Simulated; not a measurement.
# CaSn3, PBE: a self-consistent calculation at fixed positions

Program: an electronic-structure code (development build), plane waves with its own PAW datasets. The cell is strained, with displaced atoms. It was generated, and needn't be a real material.

## Input

Lengths are in Å, energies in eV and positions fractional. Keys for the starting density, mixing and convergence are left out.

```yaml
crystal:
  lattice:
    - [4.725519, 0.120898, -0.022861]
    - [0.120898, 4.625263, 0.021907]
    - [-0.022861, 0.021907, 4.860055]
  atoms:
    - { symbol: Ca, position: [0.949456, 0.980166, 0.993782] }
    - { symbol: Sn, position: [0.963049, 0.497857, 0.551932] }
    - { symbol: Sn, position: [0.447165, 0.94413, 0.470273] }
    - { symbol: Sn, position: [0.538571, 0.515247, 0.948017] }
kpoints:
  mp_grid: { grid: [4, 4, 4], shift: [0.5, 0.0, 0.0] }
magnetization:
  spin_polarized: false
scf:
  occupations: { method: fermi_dirac }
  lower_state_search: "off"
hamiltonian:
  pseudopotentials: { kind: paw }
  xc: pbe
basis:
  ecutwfc: 420
```

## Result

- Free energy: -19890.4054 eV per cell, -4972.6013 eV per atom (its zero depends on the PAW datasets)
- Energy extrapolated to zero smearing: -19890.3862 eV per cell
- Valence electrons: 52
- k-points at the start of the run: 32
- Spin: not polarised

Electrons near each atom are the smooth valence density's integral over a sphere (radii in Å: Ca 1.40, Sn 1.40). The spheres may overlap, only waves up to 11 Å⁻¹ are summed, and the values aren't ionic charges.

| Atom | Electrons |
|---|---|
| Ca 1 | 8.53 |
| Sn 2 | 12.28 |
| Sn 3 | 12.20 |
| Sn 4 | 12.30 |

Long-wave Fourier components of the smooth valence density, as its integral over the cell times exp(-iG·r), in electrons:

| h k l | d, Å | Re | Im |
|---|---|---|---|
| 0 0 1 | 4.860 | -3.24 | 5.34 |
| 1 0 0 | 4.721 | -3.16 | 3.94 |
| 0 1 0 | 4.620 | -4.05 | 5.51 |
| 1 0 -1 | 3.403 | -0.46 | 3.08 |
| 1 1 0 | 3.391 | -1.68 | -8.16 |
| 1 0 1 | 3.369 | -4.40 | 6.68 |
| 0 1 1 | 3.365 | -1.87 | -8.35 |
| 0 1 -1 | 3.333 | -2.46 | 5.66 |
| 1 -1 0 | 3.220 | -2.77 | -1.84 |
| 1 1 -1 | 2.781 | 23.8 | 5.10 |
| 1 1 1 | 2.781 | 24.7 | 7.52 |
| 1 -1 -1 | 2.701 | 25.1 | -0.26 |
| 1 -1 1 | 2.668 | 26.5 | 2.88 |
| 0 0 2 | 2.430 | 21.2 | 2.84 |

This state isn't known to be the ground state.
